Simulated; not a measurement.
# Al6Ni4La2, a composed functional: a self-consistent calculation at fixed positions

Program: an electronic-structure code (development build), plane waves with its own PAW datasets. The cell is disordered. It was generated, and needn't be a real material.

## Input

Lengths are in Å, energies in eV and positions fractional. Keys for the starting density, mixing and convergence are left out.

```yaml
crystal:
  lattice:
    - [5.936881, -0.38835, -0.343236]
    - [-0.171215, 6.693049, 0.672526]
    - [0.406932, 0.214474, 5.684552]
  atoms:
    - { symbol: Al, position: [0.158911, 0.081432, 0.732658] }
    - { symbol: Al, position: [0.995618, 0.401814, 0.735154] }
    - { symbol: Al, position: [0.481793, 0.169954, 0.2688] }
    - { symbol: Al, position: [0.447565, 0.81995, 0.437625] }
    - { symbol: Ni, position: [0.84165, 0.765104, 0.533946] }
    - { symbol: Ni, position: [0.717937, 0.443021, 0.038888] }
    - { symbol: Ni, position: [0.419191, 0.565448, 0.781385] }
    - { symbol: Ni, position: [0.843293, 0.154369, 0.470211] }
    - { symbol: Al, position: [0.630955, 0.452019, 0.460802] }
    - { symbol: Al, position: [0.120213, 0.977937, 0.273987] }
    - { symbol: La, position: [0.717547, 0.894635, 0.991167] }
    - { symbol: La, position: [0.172455, 0.492706, 0.243101] }
kpoints:
  mp_grid: { grid: [3, 3, 3], shift: [0.0, 0.0, 0.5] }
magnetization:
  spin_polarized: false
scf:
  occupations: { method: gaussian, width: 0.1839 }
  lower_state_search: "off"
hamiltonian:
  pseudopotentials: { kind: paw }
  xc:
    exchange: { pbe: { weight: 1.0, kappa: 1.182, mu: 0.1174 } }
    correlation: lyp
basis:
  ecutwfc: 420
```

## Result

- Free energy: -38612.1805 eV per cell, -3217.6817 eV per atom (its zero depends on the PAW datasets)
- Energy extrapolated to zero smearing: -38612.1146 eV per cell
- Valence electrons: 112
- k-points at the start of the run: 14
- Spin: not polarised

Electrons near each atom are the smooth valence density's integral over a sphere (radii in Å: Al 1.40, Ni 1.38, La 1.40). The spheres may overlap, only waves up to 11 Å⁻¹ are summed, and the values aren't ionic charges.

| Atom | Electrons |
|---|---|
| Al 1 | 2.01 |
| Al 2 | 2.26 |
| Al 3 | 2.53 |
| Al 4 | 2.41 |
| Ni 5 | 17.62 |
| Ni 6 | 17.64 |
| Ni 7 | 17.57 |
| Ni 8 | 17.80 |
| Al 9 | 2.41 |
| Al 10 | 2.40 |
| La 11 | 8.29 |
| La 12 | 8.34 |

Long-wave Fourier components of the smooth valence density, as its integral over the cell times exp(-iG·r), in electrons:

| h k l | d, Å | Re | Im |
|---|---|---|---|
| 0 1 0 | 6.635 | -19.9 | 6.02 |
| 1 0 0 | 5.930 | 1.88 | 34.4 |
| 0 0 1 | 5.649 | -9.45 | 3.78 |
| 1 -1 0 | 4.655 | 15.5 | 14.0 |
| 0 1 1 | 4.625 | -35.0 | -10.1 |
| 1 1 0 | 4.220 | 19.4 | 3.93 |
| 1 0 1 | 4.141 | -16.6 | -18.7 |
| 1 0 -1 | 4.041 | -26.4 | 5.59 |
| 0 1 -1 | 4.037 | -9.08 | 3.75 |
| 1 -1 -1 | 3.736 | 2.96 | -29.0 |
| 1 1 1 | 3.564 | 1.73 | -7.26 |
| 1 -1 1 | 3.464 | -13.6 | 1.79 |
| 0 2 0 | 3.317 | 8.18 | -6.02 |
| 1 1 -1 | 3.223 | 4.42 | -24.4 |

This state isn't known to be the ground state.
